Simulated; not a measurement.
# Rh2Li2O4, a composed functional: a self-consistent calculation at fixed positions

Program: an electronic-structure code (development build), plane waves with its own PAW datasets. The cell is strained, with displaced atoms. It was generated, and needn't be a real material.

## Input

Lengths are in Å, energies in eV and positions fractional. Keys for the starting density, mixing and convergence are left out.

```yaml
crystal:
  lattice:
    - [4.424155, 2.587416, -0.111607]
    - [-1.458888, 2.559998, 0.002979]
    - [-1.557233, 0.801983, 4.692803]
  atoms:
    - { symbol: Rh, position: [0.004082, 0.021892, 0.00175] }
    - { symbol: Rh, position: [0.497467, 0.511368, 0.998079] }
    - { symbol: Li, position: [0.258725, 0.241477, 0.509271] }
    - { symbol: Li, position: [0.74451, 0.751949, 0.497231] }
    - { symbol: O, position: [0.121435, 0.619524, 0.742778] }
    - { symbol: O, position: [0.622893, 0.13545, 0.749952] }
    - { symbol: O, position: [0.37378, 0.87229, 0.25136] }
    - { symbol: O, position: [0.864733, 0.363549, 0.249285] }
kpoints:
  mp_grid: { grid: [2, 4, 2], shift: [0, 0, 0] }
magnetization:
  spin_polarized: false
scf:
  occupations: { method: fermi_dirac }
hamiltonian:
  pseudopotentials: { kind: paw }
  xc: { preset: r2scan0, exx: 0.25 }
basis:
  ecutwfc: 500
```

## Result

The hybrid ran on the mesh above. Its free energy and density were then corrected to a 4×6×4 mesh, by adding the change that an r2SCAN run showed between the two meshes.

- Free energy: -15511.5509 eV per cell, -1938.9439 eV per atom (its zero depends on the PAW datasets)
- Valence electrons: 64
- k-points at the start of the run: 12
- Spin: not polarised

Electrons near each atom are the smooth valence density's integral over a sphere (radii in Å: Rh 1.40, Li 1.40, O 0.95). The spheres may overlap, only waves up to 11 Å⁻¹ are summed, and the values aren't ionic charges.

| Atom | Electrons |
|---|---|
| Rh 1 | 16.60 |
| Rh 2 | 16.66 |
| Li 3 | 3.62 |
| Li 4 | 3.64 |
| O 5 | 5.76 |
| O 6 | 5.76 |
| O 7 | 5.77 |
| O 8 | 5.76 |

Long-wave Fourier components of the smooth valence density, as the integral over the cell of the density times exp(-iG·r), in electrons:

| h k l | d, Å | Re | Im |
|---|---|---|---|
| 1 0 0 | 4.999 | -0.41 | -0.33 |
| 0 0 1 | 4.669 | 22.4 | 0.11 |
| 1 0 -1 | 3.865 | -0.26 | -0.27 |
| 1 0 1 | 3.089 | 0.35 | -0.32 |
| 0 1 1 | 2.812 | 0.17 | -1.55 |
| 0 1 0 | 2.808 | -0.09 | -1.11 |
| 1 1 0 | 2.533 | 15.2 | -1.96 |
| 1 -1 -1 | 2.511 | 14.3 | 1.78 |
| 2 0 0 | 2.500 | 14.2 | -0.11 |
| 2 0 -1 | 2.439 | 5.49 | -0.86 |
| 1 1 1 | 2.394 | 5.26 | -2.68 |
| 1 -1 0 | 2.371 | 5.21 | 1.40 |
| 0 0 2 | 2.335 | 5.34 | -0.42 |
| 1 0 -2 | 2.321 | 0.41 | 0.17 |

This state isn't known to be the ground state.
